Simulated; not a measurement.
# V2Cu2Li2O8, PBE: a self-consistent calculation at fixed positions

Program: an electronic-structure code (development build), plane waves with its own PAW datasets. The cell matches entry 1007065 of the Crystallography Open Database, at 0.961 times its volume per atom.

## Input

Lengths are in Å, energies in eV and positions fractional. Keys for the starting density, mixing and convergence are left out.

```yaml
crystal:
  lattice:
    - [-2.78872453, 2.8666825, 4.31729292]
    - [2.78872453, -2.8666825, 4.31729292]
    - [2.78872453, 2.8666825, -4.31729292]
  atoms:
    - { symbol: V, position: [0.625, 0.375, 0.25] }
    - { symbol: V, position: [0.375, 0.625, 0.75] }
    - { symbol: Cu, position: [0.0, 0.0, 0.0] }
    - { symbol: Cu, position: [0.5, 0.0, 0.5] }
    - { symbol: Li, position: [0.0, 0.0, 0.5] }
    - { symbol: Li, position: [0.0, 0.5, 0.0] }
    - { symbol: O, position: [0.25, 0.25, 0.0] }
    - { symbol: O, position: [0.75, 0.25, 0.5] }
    - { symbol: O, position: [0.75, 0.75, 0.0] }
    - { symbol: O, position: [0.25, 0.75, 0.5] }
    - { symbol: O, position: [0.25, 0.25, 0.5] }
    - { symbol: O, position: [0.25, 0.75, 0.0] }
    - { symbol: O, position: [0.75, 0.25, 0.0] }
    - { symbol: O, position: [0.75, 0.75, 0.5] }
kpoints:
  mp_grid: { grid: [4, 4, 5], shift: [0.5, 0.0, 0.5] }
magnetization:
  spin_polarized: true
scf:
  occupations: { method: fermi_dirac }
hamiltonian:
  pseudopotentials: { kind: paw }
  xc: pbe
basis:
  ecutwfc: 420
```

## Result

- Free energy: -24028.8521 eV per cell, -1716.3466 eV per atom (its zero depends on the PAW datasets)
- Energy extrapolated to zero smearing: -24028.7656 eV per cell
- Valence electrons: 118
- k-points at the start of the run: 40
- Spin: collinear
- Total spin moment of the cell: about 1.9 μB

Electrons near each atom are the smooth valence density's integral over a sphere (radii in Å: V 1.40, Cu 1.40, Li 1.40, O 0.95). The spheres may overlap, only waves up to 11 Å⁻¹ are summed, and the values aren't ionic charges. The spin moments are the program's own, from other spheres that don't overlap.

| Atom | Electrons | Spin moment, μB |
|---|---|---|
| V 1 | 13.96 | -0.02 |
| V 2 | 13.96 | -0.02 |
| Cu 3 | 18.90 | 0.59 |
| Cu 4 | 18.90 | 0.59 |
| Li 5 | 3.63 | 0.00 |
| Li 6 | 3.63 | 0.00 |
| O 7 | 5.66 | 0.07 |
| O 8 | 5.66 | 0.07 |
| O 9 | 5.66 | 0.07 |
| O 10 | 5.66 | 0.07 |
| O 11 | 5.73 | 0.10 |
| O 12 | 5.73 | 0.10 |
| O 13 | 5.73 | 0.10 |
| O 14 | 5.73 | 0.10 |

Long-wave Fourier components of the smooth valence density, as its integral over the cell times exp(-iG·r), in electrons:

| h k l | d, Å | Re | Im |
|---|---|---|---|
| 0 1 -1 | 4.776 | 10.0 | 0.00 |
| 1 0 0 | 4.776 | -10.0 | 0.00 |
| 0 1 0 | 4.685 | 18.7 | 0.00 |
| 1 0 -1 | 4.685 | 18.7 | 0.00 |
| 1 1 -1 | 4.317 | 27.9 | 0.00 |
| 0 2 -1 | 2.933 | -16.0 | 0.00 |
| 1 1 0 | 2.933 | 16.0 | 0.00 |
| 1 1 -2 | 2.933 | -16.0 | 0.00 |
| 2 0 -1 | 2.933 | 16.0 | 0.00 |
| 1 -1 1 | 2.867 | 8.87 | 0.00 |
| 1 -1 -1 | 2.789 | 39.8 | 0.00 |
| 1 2 -2 | 2.572 | 13.8 | 0.00 |
| 2 1 -1 | 2.572 | -13.8 | 0.00 |
| 1 2 -1 | 2.558 | 37.0 | 0.00 |

This state isn't known to be the ground state.
